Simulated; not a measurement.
# CoMn, PBEsol: a self-consistent calculation at fixed positions

Program: an electronic-structure code (development build), plane waves with its own PAW datasets. The cell is a known structure type with other elements put in, at an estimated volume. It was generated, and needn't be a real material.

## Input

Lengths are in Å, energies in eV and positions fractional. Keys for the starting density, mixing and convergence are left out.

```yaml
crystal:
  lattice:
    - [2.5879454, 0.0, 0.0]
    - [-1.2939727, 2.24122646, 0.0]
    - [0.0, 0.0, 4.19247155]
  atoms:
    - { symbol: Co, position: [0.333333333, 0.666666667, 0.25], spin: 2.32, spin_axis: [0.0, 0.0, 1.0] }
    - { symbol: Mn, position: [0.666666667, 0.333333333, 0.75], spin: 3.48, spin_axis: [0.4324, 0.0, -0.90168] }
kpoints:
  mp_grid: { grid: [8, 8, 4], shift: [0.0, 0.0, 0.5] }
magnetization:
  noncollinear: true
  spin_orbit: false
scf:
  occupations: { method: methfessel_paxton, width: 0.0465 }
hamiltonian:
  pseudopotentials: { kind: paw }
  xc: pbesol
basis:
  ecutwfc: 420
```

## Result

The moments were held by a constraint that the input above leaves out: spin_locking {"lock_directions": true}.

- Free energy: -8961.2186 eV per cell, -4480.6093 eV per atom (its zero depends on the PAW datasets)
- Energy extrapolated to zero smearing: -8961.2187 eV per cell
- Valence electrons: 32
- k-points at the start of the run: 20
- Spin: spinor wavefunctions
- Total spin moment of the cell: about (0.5, 0.0, -0.2) μB

Electrons near each atom are the smooth valence density's integral over a sphere (radii in Å: Co 1.39, Mn 1.40). The spheres may overlap, only waves up to 11 Å⁻¹ are summed, and the values aren't ionic charges. The spin moments are the program's own, under a smooth weight round each atom that overlaps its neighbours', so an atom can show some of a neighbour's spin and they needn't add up to the total.

| Atom | Electrons | Spin moment (x, y, z), μB |
|---|---|---|
| Co 1 | 16.81 | 0.01, 0.00, 0.87 |
| Mn 2 | 14.76 | 0.47, 0.00, -0.98 |

Long-wave Fourier components of the smooth valence density, as its integral over the cell times exp(-iG·r), in electrons:

| h k l | d, Å | Re | Im |
|---|---|---|---|
| 0 0 1 | 4.192 | 0.00 | -2.15 |
| 0 1 0 | 2.241 | -9.34 | 1.87 |
| 1 0 0 | 2.241 | -9.34 | -1.87 |
| 1 -1 0 | 2.241 | -9.34 | 1.87 |
| 0 0 2 | 2.096 | -17.7 | 0.00 |
| 0 1 1 | 1.976 | 14.5 | 1.04 |
| 0 1 -1 | 1.976 | -14.5 | -1.04 |
| 1 0 1 | 1.976 | -14.5 | 1.04 |
| 1 0 -1 | 1.976 | 14.5 | -1.04 |
| 1 -1 1 | 1.976 | 14.5 | 1.04 |
| 1 -1 -1 | 1.976 | -14.5 | -1.04 |
| 0 1 2 | 1.531 | 6.30 | -1.64 |
| 0 1 -2 | 1.531 | 6.30 | -1.64 |
| 1 0 2 | 1.531 | 6.30 | 1.64 |
